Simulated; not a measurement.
# Sb2TeI2, r2SCAN: a self-consistent calculation at fixed positions

Program: an electronic-structure code (development build), plane waves with its own PAW datasets. The cell is a crystal's, with a point defect. It was generated, and needn't be a real material.

## Input

Lengths are in Å, energies in eV and positions fractional. Keys for the starting density, mixing and convergence are left out.

```yaml
crystal:
  lattice:
    - [7.445788, -0.038295, -0.074535]
    - [0.333522, 5.761751, 3.740249]
    - [-1.192399, -1.035405, 3.84679]
  atoms:
    - { symbol: Sb, position: [0.73085, 0.522209, 0.699654] }
    - { symbol: Sb, position: [0.223237, 0.560955, 0.245459] }
    - { symbol: Te, position: [0.117029, 0.24314, 0.063578] }
    - { symbol: I, position: [0.608761, 0.219069, 0.2412] }
    - { symbol: I, position: [0.423039, 0.790801, 0.821808] }
kpoints:
  mp_grid: { grid: [3, 3, 5], shift: [0.0, 0.0, 0.5] }
magnetization:
  spin_polarized: false
scf:
  occupations: { method: gaussian, width: 0.0178 }
  lower_state_search: "off"
hamiltonian:
  pseudopotentials: { kind: paw }
  xc: r2scan
basis:
  ecutwfc: 500
```

## Result

- Free energy: -35047.7137 eV per cell, -7009.5427 eV per atom (its zero depends on the PAW datasets)
- Energy extrapolated to zero smearing: -35047.7137 eV per cell
- Valence electrons: 80
- k-points at the start of the run: 23
- Spin: not polarised

Electrons near each atom are the smooth valence density's integral over a sphere (radii in Å: Sb 1.40, Te 1.40, I 1.40). The spheres may overlap, only waves up to 11 Å⁻¹ are summed, and the values aren't ionic charges.

| Atom | Electrons |
|---|---|
| Sb 1 | 12.77 |
| Sb 2 | 13.03 |
| Te 3 | 14.11 |
| I 4 | 15.05 |
| I 5 | 15.11 |

Long-wave Fourier components of the smooth valence density, as its integral over the cell times exp(-iG·r), in electrons:

| h k l | d, Å | Re | Im |
|---|---|---|---|
| 1 0 0 | 7.053 | -14.0 | -7.01 |
| 0 1 0 | 6.543 | -17.7 | -7.59 |
| 1 1 0 | 5.149 | 3.74 | -11.5 |
| 1 -1 0 | 4.508 | -13.4 | 8.86 |
| 1 0 -1 | 3.890 | 13.5 | -6.05 |
| 0 1 1 | 3.820 | -19.2 | -6.03 |
| 0 0 1 | 3.783 | 13.3 | -6.09 |
| 1 -1 -1 | 3.767 | -3.69 | 7.14 |
| 2 0 0 | 3.526 | -9.01 | -18.0 |
| 2 1 0 | 3.292 | -8.40 | 3.16 |
| 0 2 0 | 3.272 | -13.8 | -8.70 |
| 1 2 0 | 3.130 | 9.00 | 3.99 |
| 2 0 -1 | 3.123 | 28.9 | -8.19 |
| 1 1 1 | 3.061 | 28.1 | -10.0 |

This state isn't known to be the ground state.
